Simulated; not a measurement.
# Er2Ge2Ti2, PBE: a self-consistent calculation at fixed positions

Program: an electronic-structure code (development build), plane waves with its own PAW datasets. The cell matches entry 1526900 of the Crystallography Open Database, at 1.039 times its volume per atom.

## Input

Lengths are in Å, energies in eV and positions fractional. Keys for the starting density, mixing and convergence are left out.

```yaml
crystal:
  lattice:
    - [4.05243678, 0.0, 0.0]
    - [0.0, 4.05243678, 0.0]
    - [0.0, 0.0, 7.61870268]
  atoms:
    - { symbol: Er, position: [0.25, 0.25, 0.657], spin: 3.0 }
    - { symbol: Er, position: [0.75, 0.75, 0.343], spin: 3.0 }
    - { symbol: Ge, position: [0.25, 0.25, 0.254] }
    - { symbol: Ge, position: [0.75, 0.75, 0.746] }
    - { symbol: Ti, position: [0.75, 0.25, 0.0], spin: 1.0 }
    - { symbol: Ti, position: [0.25, 0.75, 0.0], spin: 1.0 }
kpoints:
  mp_grid: { grid: [5, 5, 3], shift: [0.5, 0.5, 0.5] }
magnetization:
  spin_polarized: true
scf:
  occupations: { method: fermi_dirac }
hamiltonian:
  pseudopotentials: { kind: paw }
  xc: pbe
basis:
  ecutwfc: 420
```

## Result

- Free energy: -37767.6474 eV per cell, -6294.6079 eV per atom (its zero depends on the PAW datasets)
- Energy extrapolated to zero smearing: -37767.4664 eV per cell
- Valence electrons: 96
- k-points at the start of the run: 38 (the crystal's symmetry wasn't imposed)
- Spin: collinear
- Total spin moment of the cell: about 5.9 μB

Electrons near each atom are the smooth valence density's integral over a sphere (radii in Å: Er 1.40, Ge 1.40, Ti 1.40). The spheres may overlap, only waves up to 11 Å⁻¹ are summed, and the values aren't ionic charges. The spin moments are the program's own, from other spheres that don't overlap.

| Atom | Electrons | Spin moment, μB |
|---|---|---|
| Er 1 | 19.92 | 2.62 |
| Er 2 | 19.92 | 2.62 |
| Ge 3 | 13.14 | 0.00 |
| Ge 4 | 13.14 | 0.00 |
| Ti 5 | 10.83 | 0.22 |
| Ti 6 | 10.83 | 0.22 |

Long-wave Fourier components of the smooth valence density, as its integral over the cell times exp(-iG·r), in electrons:

| h k l | d, Å | Re | Im |
|---|---|---|---|
| 0 0 1 | 7.619 | -1.06 | 0.00 |
| 0 0 2 | 3.809 | -17.8 | 0.00 |
| 0 1 1 | 3.578 | 5.43 | 0.00 |
| 0 1 -1 | 3.578 | -5.43 | 0.00 |
| 1 0 1 | 3.578 | 5.43 | 0.00 |
| 1 0 -1 | 3.578 | -5.43 | 0.00 |
| 1 1 0 | 2.865 | -33.1 | -0.01 |
| 1 -1 0 | 2.865 | 33.1 | 0.01 |
| 0 1 2 | 2.776 | -24.2 | 0.00 |
| 0 1 -2 | 2.776 | 24.2 | 0.00 |
| 1 0 2 | 2.776 | -24.2 | 0.00 |
| 1 0 -2 | 2.776 | 24.2 | 0.00 |
| 1 1 1 | 2.682 | 28.4 | 0.00 |
| 1 1 -1 | 2.682 | 28.4 | 0.00 |

This state isn't known to be the ground state. An open f shell has many self-consistent states, and a run often ends in a higher one.
